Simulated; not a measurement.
# CaSi2, r2SCAN: a self-consistent calculation at fixed positions

Program: an electronic-structure code (development build), plane waves with its own PAW datasets. The cell is a known structure type with other elements put in, then strained and with its atoms displaced. It was generated, and needn't be a real material.

## Input

Lengths are in Å, energies in eV and positions fractional. Keys for the starting density, mixing and convergence are left out.

```yaml
crystal:
  lattice:
    - [1.967029, 3.432518, -0.021038]
    - [-1.94185, 3.41798, -0.039958]
    - [0.021142, -0.039353, 4.393945]
  atoms:
    - { symbol: Ca, position: [0.03447, 0.893348, 0.000651] }
    - { symbol: Si, position: [0.3393, 0.308539, 0.46499] }
    - { symbol: Si, position: [0.605896, 0.732017, 0.498974] }
kpoints:
  mp_grid: { grid: [5, 5, 4], shift: [0.5, 0.5, 0.0] }
magnetization:
  spin_polarized: false
scf:
  occupations: { method: fermi_dirac, width: 0.0875 }
  lower_state_search: "off"
hamiltonian:
  pseudopotentials: { kind: paw }
  xc: r2scan
basis:
  ecutwfc: 500
```

## Result

- Free energy: -3099.6011 eV per cell, -1033.2004 eV per atom (its zero depends on the PAW datasets)
- Energy extrapolated to zero smearing: -3099.5847 eV per cell
- Valence electrons: 18
- k-points at the start of the run: 51
- Spin: not polarised

Electrons near each atom are the smooth valence density's integral over a sphere (radii in Å: Ca 1.40, Si 1.40). The spheres may overlap, only waves up to 11 Å⁻¹ are summed, and the values aren't ionic charges.

| Atom | Electrons |
|---|---|
| Ca 1 | 8.54 |
| Si 2 | 3.81 |
| Si 3 | 3.82 |

Long-wave Fourier components of the smooth valence density, as the integral over the cell of the density times exp(-iG·r), in electrons:

| h k l | d, Å | Re | Im |
|---|---|---|---|
| 0 0 1 | 4.393 | 2.84 | -0.55 |
| 1 1 0 | 3.425 | 3.81 | 2.66 |
| 1 0 0 | 3.406 | 4.00 | -1.70 |
| 0 1 0 | 3.384 | 4.20 | 3.95 |
| 1 1 -1 | 2.725 | 5.38 | 2.21 |
| 0 1 -1 | 2.704 | 4.39 | 3.07 |
| 1 0 -1 | 2.692 | 6.16 | -1.00 |
| 1 0 1 | 2.691 | 5.82 | -0.84 |
| 1 1 1 | 2.678 | 5.56 | 2.35 |
| 0 1 1 | 2.659 | 4.01 | 3.10 |
| 0 0 2 | 2.197 | 4.38 | 0.05 |
| 2 1 0 | 1.978 | 3.40 | 0.82 |
| 1 2 0 | 1.965 | 1.35 | 3.17 |
| 1 -1 0 | 1.954 | 2.07 | -2.72 |

This state isn't known to be the ground state.
